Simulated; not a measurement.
# N2SbTh2, PBE: a self-consistent calculation at fixed positions

Program: an electronic-structure code (development build), plane waves with its own PAW datasets. The cell is strained, with displaced atoms. It was generated, and needn't be a real material.

## Input

Lengths are in Å, energies in eV and positions fractional. Keys for the starting density, mixing and convergence are left out.

```yaml
crystal:
  lattice:
    - [-0.000111, 4.078336, -0.000222]
    - [4.075435, -0.000111, 1.1e-05]
    - [2.037643, 2.039484, -6.827995]
  atoms:
    - { symbol: "N", position: [0.28461, 0.704518, 0.513442] }
    - { symbol: "N", position: [0.761745, 0.269126, 0.497769] }
    - { symbol: Sb, position: [0.086335, 0.029668, 0.963239] }
    - { symbol: Th, position: [0.36075, 0.390273, 0.325424] }
    - { symbol: Th, position: [0.713996, 0.641297, 0.659111] }
kpoints:
  mp_grid: { grid: [5, 5, 3], shift: [0.0, 0.5, 0.0] }
magnetization:
  spin_polarized: false
scf:
  occupations: { method: fermi_dirac }
  lower_state_search: "off"
hamiltonian:
  pseudopotentials: { kind: paw }
  xc: pbe
basis:
  ecutwfc: 420
```

## Result

- Free energy: -33726.5620 eV per cell, -6745.3124 eV per atom (its zero depends on the PAW datasets)
- Energy extrapolated to zero smearing: -33726.5403 eV per cell
- Valence electrons: 49
- k-points at the start of the run: 38
- Spin: not polarised

Electrons near each atom are the smooth valence density's integral over a sphere (radii in Å: N 1.02, Sb 1.40, Th 1.40). The spheres may overlap, only waves up to 11 Å⁻¹ are summed, and the values aren't ionic charges.

| Atom | Electrons |
|---|---|
| N 1 | 5.11 |
| N 2 | 5.04 |
| Sb 3 | 13.05 |
| Th 4 | 8.78 |
| Th 5 | 8.86 |

Long-wave Fourier components of the smooth valence density, as its integral over the cell times exp(-iG·r), in electrons:

| h k l | d, Å | Re | Im |
|---|---|---|---|
| 0 0 1 | 6.828 | -5.90 | 2.97 |
| 1 0 1 | 3.908 | 4.79 | -2.32 |
| 1 0 0 | 3.908 | 3.54 | -4.21 |
| 0 1 0 | 3.905 | 0.60 | -1.29 |
| 0 1 1 | 3.905 | 9.05 | 0.66 |
| 0 0 2 | 3.414 | 11.7 | 3.32 |
| 1 0 2 | 3.038 | 15.6 | -1.59 |
| 1 0 -1 | 3.037 | 14.2 | -8.45 |
| 0 1 -1 | 3.036 | 17.7 | -4.53 |
| 0 1 2 | 3.036 | 15.6 | 2.40 |
| 1 -1 0 | 2.883 | 8.31 | -2.40 |
| 1 1 1 | 2.883 | 7.45 | -5.41 |
| 1 -1 1 | 2.656 | 12.5 | -2.45 |
| 1 1 2 | 2.656 | 10.1 | -1.99 |

This state isn't known to be the ground state.
